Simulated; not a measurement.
# Mg2Lu2Sb2Br, r2SCAN: a self-consistent calculation at fixed positions

Program: an electronic-structure code (development build), plane waves with its own PAW datasets. The cell is a crystal's, with a point defect. It was generated, and needn't be a real material.

## Input

Lengths are in Å, energies in eV and positions fractional. Keys for the starting density, mixing and convergence are left out.

```yaml
crystal:
  lattice:
    - [4.851245, -0.014064, 0.10092]
    - [-0.014064, 4.880093, 0.109813]
    - [0.172016, 0.187176, 8.270393]
  atoms:
    - { symbol: Mg, position: [0.027624, 0.000549, 0.993286] }
    - { symbol: Mg, position: [0.529345, 0.492024, 0.020787] }
    - { symbol: Lu, position: [0.504664, 0.005905, 0.639417] }
    - { symbol: Lu, position: [0.028901, 0.519108, 0.3408] }
    - { symbol: Sb, position: [0.531187, 0.024158, 0.173925] }
    - { symbol: Sb, position: [0.978636, 0.513899, 0.803972] }
    - { symbol: Br, position: [0.706638, 0.470912, 0.592464] }
kpoints:
  mp_grid: { grid: [4, 4, 2], shift: [0.5, 0.0, 0.5] }
magnetization:
  spin_polarized: false
scf:
  occupations: { method: fermi_dirac }
  lower_state_search: "off"
hamiltonian:
  pseudopotentials: { kind: paw }
  xc: r2scan
total_charge: 1
basis:
  ecutwfc: 500
```

## Result

- Free energy: -49139.4987 eV per cell, -7019.9284 eV per atom (its zero depends on the PAW datasets)
- Energy extrapolated to zero smearing: -49139.4415 eV per cell
- Valence electrons: 106
- k-points at the start of the run: 16
- Spin: not polarised

Electrons near each atom are the smooth valence density's integral over a sphere (radii in Å: Mg 1.40, Lu 1.40, Sb 1.40, Br 1.40). The spheres may overlap, only waves up to 11 Å⁻¹ are summed, and the values aren't ionic charges.

| Atom | Electrons |
|---|---|
| Mg 1 | 8.82 |
| Mg 2 | 8.94 |
| Lu 3 | 22.71 |
| Lu 4 | 22.62 |
| Sb 5 | 13.14 |
| Sb 6 | 13.35 |
| Br 7 | 6.61 |

Long-wave Fourier components of the smooth valence density, as its integral over the cell times exp(-iG·r), in electrons:

| h k l | d, Å | Re | Im |
|---|---|---|---|
| 0 0 1 | 8.259 | -3.16 | 1.55 |
| 0 1 0 | 4.876 | -4.62 | -0.40 |
| 1 0 0 | 4.848 | -1.49 | 5.52 |
| 0 1 1 | 4.285 | 3.42 | 9.70 |
| 1 0 1 | 4.259 | -3.16 | -11.2 |
| 0 0 2 | 4.129 | -9.28 | -8.93 |
| 0 1 -1 | 4.118 | 2.23 | -11.7 |
| 1 0 -1 | 4.107 | 6.68 | 10.6 |
| 1 -1 0 | 3.450 | -41.3 | -7.30 |
| 1 1 0 | 3.426 | -38.5 | 4.19 |
| 1 1 1 | 3.235 | 34.7 | -2.28 |
| 0 1 2 | 3.224 | 0.15 | -42.9 |
| 1 0 2 | 3.211 | 1.17 | 50.5 |
| 1 -1 -1 | 3.186 | 22.5 | -1.78 |

This state isn't known to be the ground state.
